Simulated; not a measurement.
# Te2O4Tb4, revPBE: a self-consistent calculation at fixed positions

Program: an electronic-structure code (development build), plane waves with its own PAW datasets. The cell is strained, with displaced atoms. It was generated, and needn't be a real material.

## Input

Lengths are in Å, energies in eV and positions fractional. Keys for the starting density, mixing and convergence are left out.

```yaml
crystal:
  lattice:
    - [0.032007, 7.77203, 0.049943]
    - [3.927232, 0.016004, 0.001783]
    - [1.9688, 1.911532, -6.137987]
  atoms:
    - { symbol: Te, position: [0.984531, 0.983303, 0.014354] }
    - { symbol: Te, position: [0.50818, 0.999303, 0.002523] }
    - { symbol: O, position: [0.12028, 0.757375, 0.485885] }
    - { symbol: O, position: [0.619942, 0.767275, 0.494309] }
    - { symbol: O, position: [0.382226, 0.226624, 0.498556] }
    - { symbol: O, position: [0.873797, 0.273288, 0.497229] }
    - { symbol: Tb, position: [0.173111, 0.320619, 0.334918] }
    - { symbol: Tb, position: [0.67433, 0.343116, 0.326016] }
    - { symbol: Tb, position: [0.33876, 0.65852, 0.664421] }
    - { symbol: Tb, position: [0.832475, 0.657455, 0.681868] }
kpoints:
  mp_grid: { grid: [3, 5, 3], shift: [0.0, 0.5, 0.0] }
magnetization:
  spin_polarized: false
scf:
  occupations: { method: gaussian, width: 0.1448 }
  lower_state_search: "off"
hamiltonian:
  pseudopotentials: { kind: paw }
  xc: revpbe
basis:
  ecutwfc: 420
```

## Result

- Free energy: -56048.6293 eV per cell, -5604.8629 eV per atom (its zero depends on the PAW datasets)
- Energy extrapolated to zero smearing: -56048.0404 eV per cell
- Valence electrons: 132
- k-points at the start of the run: 23
- Spin: not polarised

Electrons near each atom are the smooth valence density's integral over a sphere (radii in Å: Te 1.40, O 0.95, Tb 1.40). The spheres may overlap, only waves up to 11 Å⁻¹ are summed, and the values aren't ionic charges.

| Atom | Electrons |
|---|---|
| Te 1 | 14.16 |
| Te 2 | 14.15 |
| O 3 | 5.75 |
| O 4 | 5.75 |
| O 5 | 5.76 |
| O 6 | 5.74 |
| Tb 7 | 17.12 |
| Tb 8 | 17.11 |
| Tb 9 | 17.08 |
| Tb 10 | 17.00 |

Long-wave Fourier components of the smooth valence density, as its integral over the cell times exp(-iG·r), in electrons:

| h k l | d, Å | Re | Im |
|---|---|---|---|
| 1 0 0 | 7.438 | -0.73 | 2.79 |
| 0 0 1 | 6.151 | -26.1 | -2.02 |
| 1 0 1 | 5.605 | 0.17 | 2.44 |
| 1 0 -1 | 4.182 | 1.23 | 4.30 |
| 0 1 0 | 3.742 | -4.82 | 0.45 |
| 0 1 1 | 3.740 | -5.10 | -0.58 |
| 2 0 0 | 3.719 | -5.12 | 2.65 |
| 2 0 1 | 3.692 | -6.05 | 1.66 |
| 1 1 1 | 3.478 | -0.59 | 2.46 |
| 1 -1 0 | 3.456 | 0.37 | -1.24 |
| 1 1 0 | 3.240 | -1.25 | -0.52 |
| 1 -1 -1 | 3.220 | 1.59 | 1.11 |
| 1 0 2 | 3.187 | -0.84 | -0.93 |
| 0 0 2 | 3.075 | 11.3 | 0.04 |

This state isn't known to be the ground state.
